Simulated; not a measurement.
# Mn2O6Y2, PBE +U: a self-consistent calculation at fixed positions

Program: an electronic-structure code (development build), plane waves with its own PAW datasets. The cell is a known structure type with other elements put in, at an estimated volume. It was generated, and needn't be a real material.

## Input

Lengths are in Å, energies in eV and positions fractional. Keys for the starting density, mixing and convergence are left out.

```yaml
crystal:
  lattice:
    - [3.96051366, 0.0, 0.0]
    - [0.0, 3.96051366, 0.0]
    - [0.0, 0.0, 7.92102731]
  atoms:
    - { symbol: Mn, position: [0.0, 0.0, 0.0], spin: 2.8 }
    - { symbol: Mn, position: [0.0, 0.0, 0.5], spin: -2.8 }
    - { symbol: O, position: [0.5, 0.0, 0.0] }
    - { symbol: O, position: [0.5, 0.0, 0.5] }
    - { symbol: O, position: [0.0, 0.5, 0.0] }
    - { symbol: O, position: [0.0, 0.5, 0.5] }
    - { symbol: O, position: [0.0, 0.0, 0.25] }
    - { symbol: O, position: [0.0, 0.0, 0.75] }
    - { symbol: "Y", position: [0.5, 0.5, 0.25] }
    - { symbol: "Y", position: [0.5, 0.5, 0.75] }
  symmetry: { detect: false, time_reversal: true }
kpoints:
  mp_grid: { grid: [5, 5, 3], shift: [0.0, 0.0, 0.5] }
magnetization:
  spin_polarized: true
scf:
  occupations: { method: gaussian, width: 0.0883 }
hamiltonian:
  pseudopotentials: { kind: paw }
  xc: pbe
  hubbard:
    projectors: all-electron-ortho-atomic
    sites: [{ species: Mn, l: d, u_eff: 4.06 }]
basis:
  ecutwfc: 420
```

## Result

- Free energy: -18904.1187 eV per cell, -1890.4119 eV per atom (its zero depends on the PAW datasets)
- Energy extrapolated to zero smearing: -18904.1139 eV per cell
- Valence electrons: 88
- k-points at the start of the run: 38
- Spin: collinear
- Total spin moment of the cell: about -8.0 μB

Electrons near each atom are the smooth valence density's integral over a sphere (radii in Å: Mn 1.40, O 0.95, Y 1.40). The spheres may overlap, only waves up to 11 Å⁻¹ are summed, and the values aren't ionic charges. The spin moments are the program's own, from other spheres that don't overlap.

| Atom | Electrons | Spin moment, μB |
|---|---|---|
| Mn 1 | 15.15 | -3.52 |
| Mn 2 | 15.15 | -3.52 |
| O 3 | 5.67 | 0.03 |
| O 4 | 5.67 | 0.03 |
| O 5 | 5.67 | 0.03 |
| O 6 | 5.67 | 0.03 |
| O 7 | 5.66 | 0.04 |
| O 8 | 5.66 | 0.04 |
| Y 9 | 8.50 | -0.02 |
| Y 10 | 8.50 | -0.02 |

Long-wave Fourier components of the smooth valence density, as the integral over the cell of the density times exp(-iG·r), in electrons:

| h k l | d, Å | Re | Im |
|---|---|---|---|
| 0 1 0 | 3.961 | 20.5 | 0.00 |
| 1 0 0 | 3.961 | 20.5 | 0.00 |
| 0 0 2 | 3.961 | 20.5 | 0.00 |
| 1 1 0 | 2.800 | 20.5 | 0.00 |
| 1 -1 0 | 2.800 | 20.5 | 0.00 |
| 0 1 2 | 2.800 | 20.5 | 0.00 |
| 0 1 -2 | 2.800 | 20.5 | 0.00 |
| 1 0 2 | 2.800 | 20.5 | 0.00 |
| 1 0 -2 | 2.800 | 20.5 | 0.00 |
| 1 1 2 | 2.287 | -11.7 | 0.00 |
| 1 1 -2 | 2.287 | -11.7 | 0.00 |
| 1 -1 2 | 2.287 | -11.7 | 0.00 |
| 1 -1 -2 | 2.287 | -11.7 | 0.00 |
| 0 2 0 | 1.980 | 38.2 | 0.00 |

This state isn't known to be the ground state.
